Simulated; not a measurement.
# Li2SnCu, PBE: a self-consistent calculation at fixed positions

Program: an electronic-structure code (development build), plane waves with its own PAW datasets. The cell is strained, with displaced atoms. It was generated, and needn't be a real material.

## Input

Lengths are in Å, energies in eV and positions fractional. Keys for the starting density, mixing and convergence are left out.

```yaml
crystal:
  lattice:
    - [0.076645, 3.236376, 3.365013]
    - [3.261159, 0.162827, 3.278831]
    - [3.3043, 3.193334, 0.119687]
  atoms:
    - { symbol: Li, position: [0.503471, 0.501579, 0.453247] }
    - { symbol: Sn, position: [0.980283, 0.067036, 0.01719] }
    - { symbol: Cu, position: [0.813554, 0.734767, 0.629265] }
    - { symbol: Li, position: [0.335695, 0.270395, 0.205655] }
kpoints:
  mp_grid: { grid: [5, 5, 5], shift: [0.0, 0.5, 0.5] }
magnetization:
  spin_polarized: false
scf:
  occupations: { method: fermi_dirac }
  lower_state_search: "off"
hamiltonian:
  pseudopotentials: { kind: paw }
  xc: pbe
basis:
  ecutwfc: 420
```

## Result

- Free energy: -13059.0322 eV per cell, -3264.7581 eV per atom (its zero depends on the PAW datasets)
- Energy extrapolated to zero smearing: -13059.0139 eV per cell
- Valence electrons: 39
- k-points at the start of the run: 63
- Spin: not polarised

Electrons near each atom are the smooth valence density's integral over a sphere (radii in Å: Li 1.40, Sn 1.40, Cu 1.40). The spheres may overlap, only waves up to 11 Å⁻¹ are summed, and the values aren't ionic charges.

| Atom | Electrons |
|---|---|
| Li 1 | 2.72 |
| Sn 2 | 12.49 |
| Cu 3 | 18.66 |
| Li 4 | 2.86 |

Long-wave Fourier components of the smooth valence density, as the integral over the cell of the density times exp(-iG·r), in electrons:

| h k l | d, Å | Re | Im |
|---|---|---|---|
| 1 1 1 | 3.848 | 14.9 | -16.9 |
| 1 0 0 | 3.727 | 12.6 | 14.1 |
| 0 0 1 | 3.660 | -2.82 | 7.81 |
| 0 1 0 | 3.592 | 4.76 | 9.73 |
| 1 1 0 | 3.257 | -5.63 | 3.14 |
| 0 1 1 | 3.243 | -2.42 | -15.5 |
| 1 0 1 | 3.127 | -5.45 | -4.06 |
| 2 1 1 | 2.332 | 21.2 | -1.92 |
| 1 2 1 | 2.308 | 17.8 | 1.61 |
| 1 1 2 | 2.294 | 12.6 | 9.36 |
| 1 0 -1 | 2.288 | 13.5 | -11.7 |
| 1 -1 0 | 2.210 | 18.7 | -3.39 |
| 0 1 -1 | 2.187 | 17.9 | -10.3 |
| 2 2 1 | 2.004 | -0.47 | 6.79 |

This state isn't known to be the ground state.
